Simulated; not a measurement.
# InGe4Pr4, PBE: a self-consistent calculation at fixed positions

Program: an electronic-structure code (development build), plane waves with its own PAW datasets. The cell is a crystal's, with a point defect. It was generated, and needn't be a real material.

## Input

Lengths are in Å, energies in eV and positions fractional. Keys for the starting density, mixing and convergence are left out.

```yaml
crystal:
  lattice:
    - [7.627233, -0.025312, -0.002968]
    - [-0.025312, 7.415, 0.075362]
    - [-0.001713, 0.043493, 4.404204]
  atoms:
    - { symbol: In, position: [0.999903, 0.988217, 0.999056] }
    - { symbol: Ge, position: [0.372507, 0.882502, 0.003073] }
    - { symbol: Ge, position: [0.122649, 0.379972, 0.99718] }
    - { symbol: Ge, position: [0.614932, 0.116194, 0.000517] }
    - { symbol: Ge, position: [0.892647, 0.620714, 0.998455] }
    - { symbol: Pr, position: [0.177033, 0.681259, 0.492573] }
    - { symbol: Pr, position: [0.308891, 0.170986, 0.477202] }
    - { symbol: Pr, position: [0.816938, 0.325363, 0.498501] }
    - { symbol: Pr, position: [0.675024, 0.818132, 0.492264] }
kpoints:
  mp_grid: { grid: [3, 3, 4], shift: [0.0, 0.0, 0.5] }
magnetization:
  spin_polarized: false
scf:
  occupations: { method: fermi_dirac }
  lower_state_search: "off"
hamiltonian:
  pseudopotentials: { kind: paw }
  xc: pbe
basis:
  ecutwfc: 420
```

## Result

- Free energy: -50519.4110 eV per cell, -5613.2679 eV per atom (its zero depends on the PAW datasets)
- Energy extrapolated to zero smearing: -50518.4565 eV per cell
- Valence electrons: 121
- k-points at the start of the run: 18
- Spin: not polarised

Electrons near each atom are the smooth valence density's integral over a sphere (radii in Å: In 1.40, Ge 1.40, Pr 1.40). The spheres may overlap, only waves up to 11 Å⁻¹ are summed, and the values aren't ionic charges.

| Atom | Electrons |
|---|---|
| In 1 | 11.46 |
| Ge 2 | 13.02 |
| Ge 3 | 13.00 |
| Ge 4 | 12.98 |
| Ge 5 | 13.03 |
| Pr 6 | 10.45 |
| Pr 7 | 10.43 |
| Pr 8 | 10.41 |
| Pr 9 | 10.41 |

Long-wave Fourier components of the smooth valence density, as its integral over the cell times exp(-iG·r), in electrons:

| h k l | d, Å | Re | Im |
|---|---|---|---|
| 1 0 0 | 7.627 | 12.9 | -1.99 |
| 0 1 0 | 7.414 | 12.3 | 1.53 |
| 1 -1 0 | 5.334 | -23.2 | -2.13 |
| 1 1 0 | 5.298 | -22.7 | 0.32 |
| 0 0 1 | 4.404 | 22.6 | -2.00 |
| 0 1 1 | 3.820 | 8.85 | -0.50 |
| 1 0 -1 | 3.815 | 10.1 | -2.08 |
| 2 0 0 | 3.814 | -6.53 | -1.52 |
| 1 0 1 | 3.812 | 8.07 | -0.47 |
| 0 1 -1 | 3.753 | 9.07 | 1.18 |
| 0 2 0 | 3.707 | -5.32 | 1.11 |
| 1 -1 -1 | 3.421 | -8.65 | -0.74 |
| 1 1 1 | 3.410 | -9.06 | 3.53 |
| 2 -1 0 | 3.401 | 17.3 | -1.84 |

This state isn't known to be the ground state.
